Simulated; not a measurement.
# Ce2Ta2O8, PBE +U: a self-consistent calculation at fixed positions

Program: an electronic-structure code (development build), plane waves with its own PAW datasets. The cell is a known structure type with other elements put in, at an estimated volume. It was generated, and needn't be a real material.

## Input

Lengths are in Å, energies in eV and positions fractional. Keys for the starting density, mixing and convergence are left out.

```yaml
crystal:
  lattice:
    - [0.0, 5.429019, 0.0]
    - [5.429019, 0.0, 0.0]
    - [2.71451, 2.71451, -5.853745]
  atoms:
    - { symbol: Ce, position: [0.875, 0.625, 0.75] }
    - { symbol: Ce, position: [0.125, 0.375, 0.25] }
    - { symbol: Ta, position: [0.375, 0.125, 0.75] }
    - { symbol: Ta, position: [0.625, 0.875, 0.25] }
    - { symbol: O, position: [0.70339, 0.37194, 0.57958] }
    - { symbol: O, position: [0.87194, 0.71703, 0.07958] }
    - { symbol: O, position: [0.21703, 0.04848, 0.57958] }
    - { symbol: O, position: [0.54848, 0.20339, 0.07958] }
    - { symbol: O, position: [0.29661, 0.62806, 0.42042] }
    - { symbol: O, position: [0.12806, 0.28297, 0.92042] }
    - { symbol: O, position: [0.78297, 0.95152, 0.42042] }
    - { symbol: O, position: [0.45152, 0.79661, 0.92042] }
kpoints:
  mp_grid: { grid: [4, 4, 3], shift: [0.5, 0.5, 0.5] }
magnetization:
  spin_polarized: false
scf:
  occupations: { method: fermi_dirac, width: 0.0165 }
hamiltonian:
  pseudopotentials: { kind: paw }
  xc: pbe
  hubbard:
    projectors: all-electron-ortho-atomic
    sites: [{ species: Ta, l: d, u_eff: 6.95 }]
basis:
  ecutwfc: 420
```

## Result

- Free energy: -37558.3803 eV per cell, -3129.8650 eV per atom (its zero depends on the PAW datasets)
- Energy extrapolated to zero smearing: -37558.3575 eV per cell
- Valence electrons: 98
- k-points at the start of the run: 24
- Spin: not polarised

Electrons near each atom are the smooth valence density's integral over a sphere (radii in Å: Ce 1.40, Ta 1.40, O 0.95). The spheres may overlap, only waves up to 11 Å⁻¹ are summed, and the values aren't ionic charges.

| Atom | Electrons |
|---|---|
| Ce 1 | 9.25 |
| Ce 2 | 9.25 |
| Ta 3 | 12.04 |
| Ta 4 | 12.04 |
| O 5 | 5.78 |
| O 6 | 5.78 |
| O 7 | 5.78 |
| O 8 | 5.78 |
| O 9 | 5.78 |
| O 10 | 5.78 |
| O 11 | 5.78 |
| O 12 | 5.78 |

Eigenvalues of the Hubbard occupation matrices (for one spin):

- Ta 3 5d: 0.22 0.25 0.29 0.29 0.31
- Ta 4 5d: 0.22 0.25 0.29 0.29 0.31

Long-wave Fourier components of the smooth valence density, as the integral over the cell of the density times exp(-iG·r), in electrons:

| h k l | d, Å | Re | Im |
|---|---|---|---|
| 1 0 1 | 4.925 | 5.79 | 0.00 |
| 0 1 0 | 4.925 | 5.79 | 0.00 |
| 0 1 1 | 4.925 | 5.79 | 0.00 |
| 1 0 0 | 4.925 | -5.79 | 0.00 |
| 1 -1 1 | 3.210 | 24.3 | 0.00 |
| 1 1 0 | 3.210 | -24.3 | 0.00 |
| 1 1 2 | 3.210 | 24.3 | 0.00 |
| 1 -1 -1 | 3.210 | -24.3 | 0.00 |
| 0 1 2 | 3.169 | -8.61 | 0.00 |
| 0 1 -1 | 3.169 | -8.61 | 0.00 |
| 1 0 2 | 3.169 | 8.61 | 0.00 |
| 1 0 -1 | 3.169 | -8.61 | 0.00 |
| 0 0 2 | 2.927 | -2.03 | 0.00 |
| 0 2 1 | 2.715 | -5.38 | 0.00 |

This state isn't known to be the ground state. Spin polarisation was switched off, and a magnetic state may lie much lower.
